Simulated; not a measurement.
# Pb6Sr4, a composed functional: a self-consistent calculation at fixed positions

Program: an electronic-structure code (development build), plane waves with its own PAW datasets. The cell is strained, with displaced atoms. It was generated, and needn't be a real material.

## Input

Lengths are in Å, energies in eV and positions fractional. Keys for the starting density, mixing and convergence are left out.

```yaml
crystal:
  lattice:
    - [8.545376, 0.127031, -0.166759]
    - [0.127031, 8.558364, -0.082808]
    - [-0.097321, -0.048327, 4.97462]
  atoms:
    - { symbol: Pb, position: [0.390345, 0.860811, 0.528578] }
    - { symbol: Pb, position: [0.08861, 0.39528, 0.530543] }
    - { symbol: Pb, position: [0.60177, 0.129501, 0.512945] }
    - { symbol: Pb, position: [0.862307, 0.649168, 0.496162] }
    - { symbol: Pb, position: [0.006136, 0.001924, 0.507742] }
    - { symbol: Pb, position: [0.476868, 0.488352, 0.475324] }
    - { symbol: Sr, position: [0.159585, 0.699594, 0.925651] }
    - { symbol: Sr, position: [0.324677, 0.169559, 0.993686] }
    - { symbol: Sr, position: [0.878101, 0.349091, 0.008156] }
    - { symbol: Sr, position: [0.697117, 0.838729, 0.063257] }
kpoints:
  mp_grid: { grid: [2, 2, 4], shift: [0.5, 0.0, 0.0] }
magnetization:
  spin_polarized: false
scf:
  occupations: { method: fermi_dirac }
  lower_state_search: "off"
hamiltonian:
  pseudopotentials: { kind: paw }
  xc:
    exchange: { pbe: { weight: 1.0, kappa: 1.284, mu: 0.2629 } }
    correlation: lyp
basis:
  ecutwfc: 420
```

## Result

- Free energy: -86181.6636 eV per cell, -8618.1664 eV per atom (its zero depends on the PAW datasets)
- Energy extrapolated to zero smearing: -86181.5315 eV per cell
- Valence electrons: 124
- k-points at the start of the run: 8
- Spin: not polarised

Electrons near each atom are the smooth valence density's integral over a sphere (radii in Å: Pb 1.40, Sr 1.40). The spheres may overlap, only waves up to 11 Å⁻¹ are summed, and the values aren't ionic charges.

| Atom | Electrons |
|---|---|
| Pb 1 | 12.15 |
| Pb 2 | 12.23 |
| Pb 3 | 12.13 |
| Pb 4 | 12.22 |
| Pb 5 | 12.01 |
| Pb 6 | 11.97 |
| Sr 7 | 8.05 |
| Sr 8 | 8.00 |
| Sr 9 | 8.06 |
| Sr 10 | 8.05 |

Long-wave Fourier components of the smooth valence density, as its integral over the cell times exp(-iG·r), in electrons:

| h k l | d, Å | Re | Im |
|---|---|---|---|
| 0 1 0 | 8.554 | 0.38 | 2.92 |
| 1 0 0 | 8.538 | 3.40 | -0.71 |
| 1 1 0 | 6.133 | -11.3 | 1.34 |
| 1 -1 0 | 5.957 | -7.09 | -0.66 |
| 0 0 1 | 4.971 | -37.8 | 3.89 |
| 1 0 -1 | 4.370 | -3.61 | -4.36 |
| 0 1 -1 | 4.333 | 1.32 | -2.35 |
| 0 2 0 | 4.277 | 3.70 | 3.88 |
| 2 0 0 | 4.269 | 16.1 | 5.03 |
| 0 1 1 | 4.264 | 0.90 | -1.40 |
| 1 0 1 | 4.226 | 10.3 | 2.61 |
| 1 1 -1 | 3.942 | -5.39 | -3.18 |
| 1 2 0 | 3.870 | 7.70 | 2.08 |
| 2 1 0 | 3.865 | -11.6 | -12.5 |

This state isn't known to be the ground state.
